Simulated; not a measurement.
# Y2C4Ag2N4, r2SCAN with spin-orbit coupling: a self-consistent calculation at fixed positions

Program: an electronic-structure code (development build), plane waves with its own PAW datasets. The cell is a known structure type with other elements put in, then strained and with its atoms displaced. It was generated, and needn't be a real material.

## Input

Lengths are in Å, energies in eV and positions fractional. Keys for the starting density, mixing and convergence are left out.

```yaml
crystal:
  lattice:
    - [-0.026193, 3.826934, -0.044481]
    - [3.379695, -1.936667, -0.000222]
    - [0.754205, 0.203455, -17.782414]
  atoms:
    - { symbol: "Y", position: [0.955934, 0.991298, 0.251263] }
    - { symbol: "Y", position: [0.030192, 0.007804, 0.748239] }
    - { symbol: C, position: [0.811615, 0.377275, 0.892041] }
    - { symbol: C, position: [0.423283, 0.61444, 0.611732] }
    - { symbol: C, position: [0.194851, 0.612319, 0.109874] }
    - { symbol: C, position: [0.575375, 0.372533, 0.392871] }
    - { symbol: Ag, position: [0.503926, 0.508594, 0.498892] }
    - { symbol: Ag, position: [0.011348, 0.510891, 0.999466] }
    - { symbol: "N", position: [0.686244, 0.324794, 0.829818] }
    - { symbol: "N", position: [0.372729, 0.685579, 0.671255] }
    - { symbol: "N", position: [0.305881, 0.680816, 0.172138] }
    - { symbol: "N", position: [0.617893, 0.316173, 0.327357] }
kpoints:
  mp_grid: { grid: [5, 5, 1], shift: [0.0, 0.5, 0.5] }
magnetization:
  noncollinear: true
  spin_orbit: true
scf:
  occupations: { method: fermi_dirac, width: 0.016 }
hamiltonian:
  pseudopotentials: { kind: paw_fr }
  xc: r2scan
basis:
  ecutwfc: 500
```

## Result

- Free energy: -25446.6680 eV per cell, -2120.5557 eV per atom (its zero depends on the PAW datasets)
- Energy extrapolated to zero smearing: -25446.6644 eV per cell
- Valence electrons: 96
- k-points at the start of the run: 13
- Spin: spinor wavefunctions, with every site's spin moment under 0.01 μB

Electrons near each atom are the smooth valence density's integral over a sphere (radii in Å: Y 1.40, C 1.06, Ag 1.40, N 1.02). The spheres may overlap, only waves up to 11 Å⁻¹ are summed, and the values aren't ionic charges.

| Atom | Electrons |
|---|---|
| Y 1 | 8.75 |
| Y 2 | 8.76 |
| C 3 | 4.44 |
| C 4 | 4.66 |
| C 5 | 4.48 |
| C 6 | 4.40 |
| Ag 7 | 18.15 |
| Ag 8 | 18.14 |
| N 9 | 5.32 |
| N 10 | 5.48 |
| N 11 | 5.37 |
| N 12 | 5.31 |

Long-wave Fourier components of the smooth valence density, as its integral over the cell times exp(-iG·r), in electrons:

| h k l | d, Å | Re | Im |
|---|---|---|---|
| 0 0 1 | 17.773 | -0.14 | -0.07 |
| 0 0 2 | 8.887 | 8.92 | 0.29 |
| 0 0 3 | 5.924 | 0.54 | 0.00 |
| 0 0 4 | 4.443 | 28.2 | 1.21 |
| 0 0 5 | 3.555 | -0.79 | -0.74 |
| 0 1 0 | 3.362 | -29.0 | 1.50 |
| 1 -1 0 | 3.347 | 1.04 | 0.79 |
| 0 1 1 | 3.334 | 0.13 | 0.13 |
| 1 0 0 | 3.304 | 0.58 | -0.45 |
| 1 -1 -1 | 3.291 | -32.0 | -0.23 |
| 1 -1 1 | 3.287 | -33.5 | -0.15 |
| 1 0 1 | 3.275 | 32.3 | -0.95 |
| 0 1 -1 | 3.274 | -0.72 | 0.23 |
| 1 0 -1 | 3.223 | 32.5 | -1.43 |

This state isn't known to be the ground state.
